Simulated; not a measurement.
# FeKS2O7N, PBE: a self-consistent calculation at fixed positions

Program: an electronic-structure code (development build), plane waves with its own PAW datasets. The cell is a crystal's, with a point defect. It was generated, and needn't be a real material.

## Input

Lengths are in Å, energies in eV and positions fractional. Keys for the starting density, mixing and convergence are left out.

```yaml
crystal:
  lattice:
    - [3.956344, 2.510548, -0.002401]
    - [3.95375, -2.506454, -0.00414]
    - [0.653501, -0.002301, -7.608152]
  atoms:
    - { symbol: Fe, position: [0.995254, 0.997601, 0.999589] }
    - { symbol: K, position: [0.994034, 0.99598, 0.501478] }
    - { symbol: S, position: [0.374836, 0.367244, 0.796916] }
    - { symbol: S, position: [0.624148, 0.632535, 0.20418] }
    - { symbol: O, position: [0.239245, 0.235581, 0.938157] }
    - { symbol: O, position: [0.761875, 0.764095, 0.05978] }
    - { symbol: O, position: [0.316904, 0.315386, 0.628847] }
    - { symbol: O, position: [0.695177, 0.690589, 0.367879] }
    - { symbol: O, position: [0.709172, 0.234806, 0.817673] }
    - { symbol: "N", position: [0.754105, 0.287882, 0.182975] }
    - { symbol: O, position: [0.302534, 0.748152, 0.181522] }
    - { symbol: O, position: [0.243211, 0.705772, 0.816778] }
kpoints:
  mp_grid: { grid: [4, 4, 3], shift: [0.0, 0.0, 0.5] }
magnetization:
  spin_polarized: false
scf:
  occupations: { method: fermi_dirac }
  lower_state_search: "off"
hamiltonian:
  pseudopotentials: { kind: paw }
  xc: pbe
basis:
  ecutwfc: 420
```

## Result

- Free energy: -12172.4654 eV per cell, -1014.3721 eV per atom (its zero depends on the PAW datasets)
- Energy extrapolated to zero smearing: -12172.3610 eV per cell
- Valence electrons: 84
- k-points at the start of the run: 26
- Spin: not polarised

Electrons near each atom are the smooth valence density's integral over a sphere (radii in Å: Fe 1.40, K 1.40, S 1.32, O 0.95, N 1.02). The spheres may overlap, only waves up to 11 Å⁻¹ are summed, and the values aren't ionic charges.

| Atom | Electrons |
|---|---|
| Fe 1 | 16.53 |
| K 2 | 7.85 |
| S 3 | 11.23 |
| S 4 | 11.09 |
| O 5 | 6.04 |
| O 6 | 6.01 |
| O 7 | 6.06 |
| O 8 | 6.04 |
| O 9 | 6.05 |
| N 10 | 5.19 |
| O 11 | 6.09 |
| O 12 | 6.03 |

Long-wave Fourier components of the smooth valence density, as its integral over the cell times exp(-iG·r), in electrons:

| h k l | d, Å | Re | Im |
|---|---|---|---|
| 0 0 1 | 7.608 | 21.7 | 1.02 |
| 1 0 0 | 4.234 | 8.66 | -0.09 |
| 0 1 0 | 4.230 | 9.70 | 1.34 |
| 1 1 0 | 3.940 | 19.6 | 2.10 |
| 0 0 2 | 3.804 | 7.28 | 0.78 |
| 1 0 1 | 3.774 | 21.7 | 0.04 |
| 0 1 1 | 3.773 | 24.0 | 0.56 |
| 1 0 -1 | 3.630 | -6.62 | -0.50 |
| 1 1 1 | 3.629 | -6.02 | 1.24 |
| 0 1 -1 | 3.625 | -7.78 | 0.38 |
| 1 1 -1 | 3.381 | 23.8 | -0.95 |
| 0 1 2 | 2.897 | 20.8 | -0.29 |
| 1 0 2 | 2.896 | 19.5 | 1.53 |
| 1 1 2 | 2.863 | 0.81 | 0.63 |

This state isn't known to be the ground state.
